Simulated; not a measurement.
# Ba2RuWBr6, r2SCANh: a self-consistent calculation at fixed positions

Program: an electronic-structure code (development build), plane waves with its own PAW datasets. The cell is a known structure type with other elements put in, at an estimated volume. It was generated, and needn't be a real material.

## Input

Lengths are in Å, energies in eV and positions fractional. Keys for the starting density, mixing and convergence are left out.

```yaml
crystal:
  lattice:
    - [0.0, 5.068603, 5.068603]
    - [5.068603, 0.0, 5.068603]
    - [5.068603, 5.068603, 0.0]
  atoms:
    - { symbol: Ba, position: [0.25, 0.25, 0.25] }
    - { symbol: Ba, position: [0.75, 0.75, 0.75] }
    - { symbol: Ru, position: [0.0, 0.0, 0.0] }
    - { symbol: W, position: [0.5, 0.5, 0.5] }
    - { symbol: Br, position: [0.73797, 0.26203, 0.26203] }
    - { symbol: Br, position: [0.26203, 0.73797, 0.26203] }
    - { symbol: Br, position: [0.26203, 0.73797, 0.73797] }
    - { symbol: Br, position: [0.73797, 0.26203, 0.73797] }
    - { symbol: Br, position: [0.26203, 0.26203, 0.73797] }
    - { symbol: Br, position: [0.73797, 0.73797, 0.26203] }
kpoints:
  mp_grid: { grid: [2, 2, 2], shift: [0, 0, 0] }
magnetization:
  spin_polarized: false
scf:
  occupations: { method: fermi_dirac }
hamiltonian:
  pseudopotentials: { kind: paw }
  xc: r2scanh
basis:
  ecutwfc: 500
```

## Result

The hybrid ran on the mesh above. Its free energy and density were then corrected to a 3×3×3 mesh, by adding the change that an r2SCAN run showed between the two meshes.

- Free energy: -44976.4223 eV per cell, -4497.6422 eV per atom (its zero depends on the PAW datasets)
- Valence electrons: 92
- k-points at the start of the run: 3
- Spin: not polarised

Electrons near each atom are the smooth valence density's integral over a sphere (radii in Å: Ba 1.40, Ru 1.40, W 1.40, Br 1.40). The spheres may overlap, only waves up to 11 Å⁻¹ are summed, and the values aren't ionic charges.

| Atom | Electrons |
|---|---|
| Ba 1 | 7.27 |
| Ba 2 | 7.27 |
| Ru 3 | 15.05 |
| W 4 | 13.04 |
| Br 5 | 6.33 |
| Br 6 | 6.33 |
| Br 7 | 6.33 |
| Br 8 | 6.33 |
| Br 9 | 6.33 |
| Br 10 | 6.33 |

Long-wave Fourier components of the smooth valence density, as its integral over the cell times exp(-iG·r), in electrons:

| h k l | d, Å | Re | Im |
|---|---|---|---|
| 0 0 1 | 5.853 | -0.24 | 0.00 |
| 0 1 0 | 5.853 | -0.24 | 0.00 |
| 1 0 0 | 5.853 | -0.24 | 0.00 |
| 1 1 1 | 5.853 | -0.24 | 0.00 |
| 0 1 1 | 5.069 | 22.1 | 0.00 |
| 1 0 1 | 5.069 | 22.1 | 0.00 |
| 1 1 0 | 5.069 | 22.1 | 0.00 |
| 0 1 -1 | 3.584 | 21.5 | 0.00 |
| 1 0 -1 | 3.584 | 21.5 | 0.00 |
| 1 1 2 | 3.584 | 21.5 | 0.00 |
| 1 2 1 | 3.584 | 21.5 | 0.00 |
| 1 -1 0 | 3.584 | 21.5 | 0.00 |
| 2 1 1 | 3.584 | 21.5 | 0.00 |
| 1 2 2 | 3.057 | 2.74 | 0.00 |

This state isn't known to be the ground state.
